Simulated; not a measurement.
# Ho, PBE: a self-consistent calculation at fixed positions

Program: an electronic-structure code (development build), plane waves with its own PAW datasets. The cell is a known structure type with other elements put in, at an estimated volume. It was generated, and needn't be a real material.

## Input

Lengths are in Å, energies in eV and positions fractional. Keys for the starting density, mixing and convergence are left out.

```yaml
crystal:
  lattice:
    - [-1.898756, 1.898756, 1.898756]
    - [1.898756, -1.898756, 1.898756]
    - [1.898756, 1.898756, -1.898756]
  atoms:
    - { symbol: Ho, position: [0.0, 0.0, 0.0] }
kpoints:
  mp_grid: { grid: [7, 7, 7], shift: [0.0, 0.0, 0.0] }
magnetization:
  spin_polarized: false
scf:
  occupations: { method: gaussian, width: 0.09 }
  lower_state_search: "off"
hamiltonian:
  pseudopotentials: { kind: paw }
  xc: pbe
basis:
  ecutwfc: 420
```

## Result

- Free energy: -11316.6358 eV per cell, -11316.6358 eV per atom (its zero depends on the PAW datasets)
- Energy extrapolated to zero smearing: -11316.5635 eV per cell
- Valence electrons: 21
- k-points at the start of the run: 20
- Spin: not polarised

Electrons near each atom are the smooth valence density's integral over a sphere (radii in Å: Ho 1.40). The spheres may overlap, only waves up to 11 Å⁻¹ are summed, and the values aren't ionic charges.

| Atom | Electrons |
|---|---|
| Ho 1 | 19.08 |

Long-wave Fourier components of the smooth valence density, as its integral over the cell times exp(-iG·r), in electrons:

| h k l | d, Å | Re | Im |
|---|---|---|---|
| 0 0 1 | 2.685 | 12.5 | 0.00 |
| 0 1 0 | 2.685 | 12.5 | 0.00 |
| 0 1 -1 | 2.685 | 12.5 | 0.00 |
| 1 0 0 | 2.685 | 12.5 | 0.00 |
| 1 0 -1 | 2.685 | 12.5 | 0.00 |
| 1 -1 0 | 2.685 | 12.5 | 0.00 |
| 1 1 -1 | 1.899 | 8.90 | 0.00 |
| 1 -1 1 | 1.899 | 8.90 | 0.00 |
| 1 -1 -1 | 1.899 | 8.90 | 0.00 |
| 1 0 1 | 1.550 | 6.42 | 0.00 |
| 1 1 0 | 1.550 | 6.42 | 0.00 |
| 0 1 1 | 1.550 | 6.42 | 0.00 |
| 0 1 -2 | 1.550 | 6.42 | 0.00 |
| 0 2 -1 | 1.550 | 6.42 | 0.00 |

This state isn't known to be the ground state.
